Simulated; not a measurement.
# Cu6O4Ca2, r2SCAN: a self-consistent calculation at fixed positions

Program: an electronic-structure code (development build), plane waves with its own PAW datasets. The cell is a known structure type with other elements put in, at an estimated volume. It was generated, and needn't be a real material.

## Input

Lengths are in Å, energies in eV and positions fractional. Keys for the starting density, mixing and convergence are left out.

```yaml
crystal:
  lattice:
    - [0.0, 0.0, 5.51761658]
    - [5.78894239, 0.0, 0.0]
    - [2.89447169, 4.8184666, -2.75880829]
  atoms:
    - { symbol: Cu, position: [0.5, 0.0, 0.5] }
    - { symbol: Cu, position: [0.0, 0.0, 0.5] }
    - { symbol: Cu, position: [0.0, 0.5, 0.5] }
    - { symbol: Cu, position: [0.5, 0.5, 0.5] }
    - { symbol: O, position: [0.0945, 0.2323, 0.189] }
    - { symbol: O, position: [0.9055, 0.7677, 0.811] }
    - { symbol: O, position: [0.4055, 0.4213, 0.811] }
    - { symbol: O, position: [0.5945, 0.5787, 0.189] }
    - { symbol: Cu, position: [0.0, 0.0, 0.0] }
    - { symbol: Cu, position: [0.5, 0.0, 0.0] }
    - { symbol: Ca, position: [0.25, 0.5, 0.0] }
    - { symbol: Ca, position: [0.75, 0.5, 0.0] }
kpoints:
  mp_grid: { grid: [4, 4, 4], shift: [0.0, 0.0, 0.5] }
magnetization:
  spin_polarized: false
scf:
  occupations: { method: fermi_dirac }
  lower_state_search: "off"
hamiltonian:
  pseudopotentials: { kind: paw }
  xc: r2scan
basis:
  ecutwfc: 500
```

## Result

- Free energy: -45698.9966 eV per cell, -3808.2497 eV per atom (its zero depends on the PAW datasets)
- Energy extrapolated to zero smearing: -45698.9096 eV per cell
- Valence electrons: 158
- k-points at the start of the run: 17
- Spin: not polarised

Electrons near each atom are the smooth valence density's integral over a sphere (radii in Å: Cu 1.40, O 0.95, Ca 1.40). The spheres may overlap, only waves up to 11 Å⁻¹ are summed, and the values aren't ionic charges.

| Atom | Electrons |
|---|---|
| Cu 1 | 18.38 |
| Cu 2 | 18.38 |
| Cu 3 | 18.38 |
| Cu 4 | 18.38 |
| O 5 | 5.81 |
| O 6 | 5.81 |
| O 7 | 5.81 |
| O 8 | 5.81 |
| Cu 9 | 18.37 |
| Cu 10 | 18.37 |
| Ca 11 | 10.00 |
| Ca 12 | 10.00 |

Long-wave Fourier components of the smooth valence density, as its integral over the cell times exp(-iG·r), in electrons:

| h k l | d, Å | Re | Im |
|---|---|---|---|
| 0 1 1 | 4.962 | 10.0 | 0.00 |
| 0 1 0 | 4.962 | 10.0 | 0.00 |
| 0 0 1 | 4.819 | -10.2 | 0.00 |
| 1 1 1 | 3.075 | -14.9 | 0.00 |
| 1 1 -1 | 3.075 | 14.9 | 0.00 |
| 1 -1 0 | 3.075 | 14.9 | 0.00 |
| 1 -1 -2 | 3.075 | -14.9 | 0.00 |
| 0 2 1 | 2.894 | -27.2 | 0.00 |
| 0 1 2 | 2.809 | 18.9 | 0.00 |
| 0 1 -1 | 2.809 | 18.9 | 0.00 |
| 2 0 -1 | 2.759 | -21.7 | 0.00 |
| 0 2 2 | 2.481 | 85.8 | 0.00 |
| 0 2 0 | 2.481 | 85.8 | 0.00 |
| 1 2 0 | 2.477 | -7.25 | 0.00 |

This state isn't known to be the ground state.
